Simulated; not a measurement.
# Rh4B4, a composed functional: a self-consistent calculation at fixed positions

Program: an electronic-structure code (development build), plane waves with its own PAW datasets. The cell is a known structure type with other elements put in, then strained and with its atoms displaced. It was generated, and needn't be a real material.

## Input

Lengths are in Å, energies in eV and positions fractional. Keys for the starting density, mixing and convergence are left out.

```yaml
crystal:
  lattice:
    - [5.096849, 0.020557, 0.037391]
    - [0.019389, 4.886156, 0.02293]
    - [0.022711, 0.014766, 3.264411]
  atoms:
    - { symbol: Rh, position: [0.202387, 0.985569, 0.223934] }
    - { symbol: Rh, position: [0.814864, 0.01056, 0.80007] }
    - { symbol: Rh, position: [0.681547, 0.473381, 0.765885] }
    - { symbol: Rh, position: [0.252902, 0.497733, 0.2945] }
    - { symbol: B, position: [0.608226, 0.209723, 0.258474] }
    - { symbol: B, position: [0.409326, 0.81903, 0.721393] }
    - { symbol: B, position: [0.136768, 0.302571, 0.7244] }
    - { symbol: B, position: [0.887177, 0.722017, 0.29431] }
kpoints:
  mp_grid: { grid: [4, 4, 6], shift: [0.0, 0.5, 0.5] }
magnetization:
  spin_polarized: false
scf:
  occupations: { method: fermi_dirac, width: 0.0184 }
  lower_state_search: "off"
hamiltonian:
  pseudopotentials: { kind: paw }
  xc: { exchange: rpbe, correlation: lyp }
basis:
  ecutwfc: 420
```

## Result

- Free energy: -26253.5529 eV per cell, -3281.6941 eV per atom (its zero depends on the PAW datasets)
- Energy extrapolated to zero smearing: -26253.5512 eV per cell
- Valence electrons: 80
- k-points at the start of the run: 48
- Spin: not polarised

Electrons near each atom are the smooth valence density's integral over a sphere (radii in Å: Rh 1.40, B 1.15). The spheres may overlap, only waves up to 11 Å⁻¹ are summed, and the values aren't ionic charges.

| Atom | Electrons |
|---|---|
| Rh 1 | 17.14 |
| Rh 2 | 17.07 |
| Rh 3 | 16.88 |
| Rh 4 | 17.16 |
| B 5 | 3.08 |
| B 6 | 2.98 |
| B 7 | 3.45 |
| B 8 | 3.06 |

Long-wave Fourier components of the smooth valence density, as its integral over the cell times exp(-iG·r), in electrons:

| h k l | d, Å | Re | Im |
|---|---|---|---|
| 1 0 0 | 5.096 | 3.20 | -1.88 |
| 0 1 0 | 4.886 | 0.50 | -2.25 |
| 1 1 0 | 3.541 | 15.0 | 1.98 |
| 1 -1 0 | 3.513 | 8.92 | -0.11 |
| 0 0 1 | 3.264 | 2.33 | -0.01 |
| 1 0 1 | 2.767 | -32.5 | 1.74 |
| 1 0 -1 | 2.731 | 34.4 | 8.19 |
| 0 1 1 | 2.726 | 9.53 | -0.96 |
| 0 1 -1 | 2.703 | 3.42 | 0.10 |
| 2 0 0 | 2.548 | -28.4 | -5.28 |
| 0 2 0 | 2.443 | 31.2 | 4.18 |
| 1 1 1 | 2.420 | 5.26 | 2.89 |
| 1 -1 1 | 2.395 | -0.62 | 0.85 |
| 1 -1 -1 | 2.387 | 3.17 | -4.97 |

This state isn't known to be the ground state.
